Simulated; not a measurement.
# Dy2Cl2O4H4, r2SCAN: a self-consistent calculation at fixed positions

Program: an electronic-structure code (development build), plane waves with its own PAW datasets. The cell matches entry 4315694 of the Crystallography Open Database, at 1.024 times its volume per atom.

## Input

Lengths are in Å, energies in eV and positions fractional. Keys for the starting density, mixing and convergence are left out.

```yaml
crystal:
  lattice:
    - [6.250559, 0.0, 0.0]
    - [0.0, 3.679112, 0.0]
    - [-2.066391, 0.0, 6.349129]
  atoms:
    - { symbol: Dy, position: [0.28985, 0.25, 0.1169] }
    - { symbol: Dy, position: [0.71015, 0.75, 0.8831] }
    - { symbol: Cl, position: [0.2365, 0.75, 0.4321] }
    - { symbol: Cl, position: [0.7635, 0.25, 0.5679] }
    - { symbol: O, position: [0.1015, 0.75, 0.9096] }
    - { symbol: O, position: [0.8985, 0.25, 0.0904] }
    - { symbol: H, position: [0.1228, 0.75, 0.769] }
    - { symbol: H, position: [0.8772, 0.25, 0.231] }
    - { symbol: O, position: [0.5529, 0.75, 0.1632] }
    - { symbol: O, position: [0.4471, 0.25, 0.8368] }
    - { symbol: H, position: [0.6681, 0.75, 0.3032] }
    - { symbol: H, position: [0.3319, 0.25, 0.6968] }
kpoints:
  mp_grid: { grid: [3, 5, 3], shift: [0.0, 0.0, 0.0] }
magnetization:
  spin_polarized: false
scf:
  occupations: { method: methfessel_paxton, width: 0.0311 }
  lower_state_search: standard
hamiltonian:
  pseudopotentials: { kind: paw }
  xc: r2scan
basis:
  ecutwfc: 500
```

## Result

- Free energy: -25747.2834 eV per cell, -2145.6070 eV per atom (its zero depends on the PAW datasets)
- Energy extrapolated to zero smearing: -25747.2813 eV per cell
- Valence electrons: 82
- k-points at the start of the run: 15
- Spin: not polarised

Electrons near each atom are the smooth valence density's integral over a sphere (radii in Å: Dy 1.40, Cl 1.28, O 0.95, H 0.66). The spheres may overlap, only waves up to 11 Å⁻¹ are summed, and the values aren't ionic charges.

| Atom | Electrons |
|---|---|
| Dy 1 | 17.68 |
| Dy 2 | 17.68 |
| Cl 3 | 6.25 |
| Cl 4 | 6.25 |
| O 5 | 5.88 |
| O 6 | 5.88 |
| H 7 | 1.00 |
| H 8 | 1.00 |
| O 9 | 5.87 |
| O 10 | 5.87 |
| H 11 | 1.00 |
| H 12 | 1.00 |

Long-wave Fourier components of the smooth valence density, as its integral over the cell times exp(-iG·r), in electrons:

| h k l | d, Å | Re | Im |
|---|---|---|---|
| 0 0 1 | 6.349 | 30.0 | 0.00 |
| 1 0 0 | 5.944 | -8.71 | 0.00 |
| 1 0 -1 | 5.219 | 12.7 | 0.00 |
| 1 0 1 | 3.793 | -18.4 | 0.00 |
| 1 0 -2 | 3.249 | 18.8 | 0.00 |
| 0 1 1 | 3.183 | -11.3 | 0.00 |
| 0 1 -1 | 3.183 | 11.3 | 0.00 |
| 0 0 2 | 3.175 | 5.47 | 0.00 |
| 1 1 0 | 3.128 | -15.2 | 0.00 |
| 1 -1 0 | 3.128 | 15.2 | 0.00 |
| 2 0 -1 | 3.083 | -11.6 | 0.00 |
| 1 1 -1 | 3.007 | -13.0 | 0.00 |
| 1 -1 -1 | 3.007 | 13.0 | 0.00 |
| 2 0 0 | 2.972 | -19.4 | 0.00 |

This state isn't known to be the ground state.
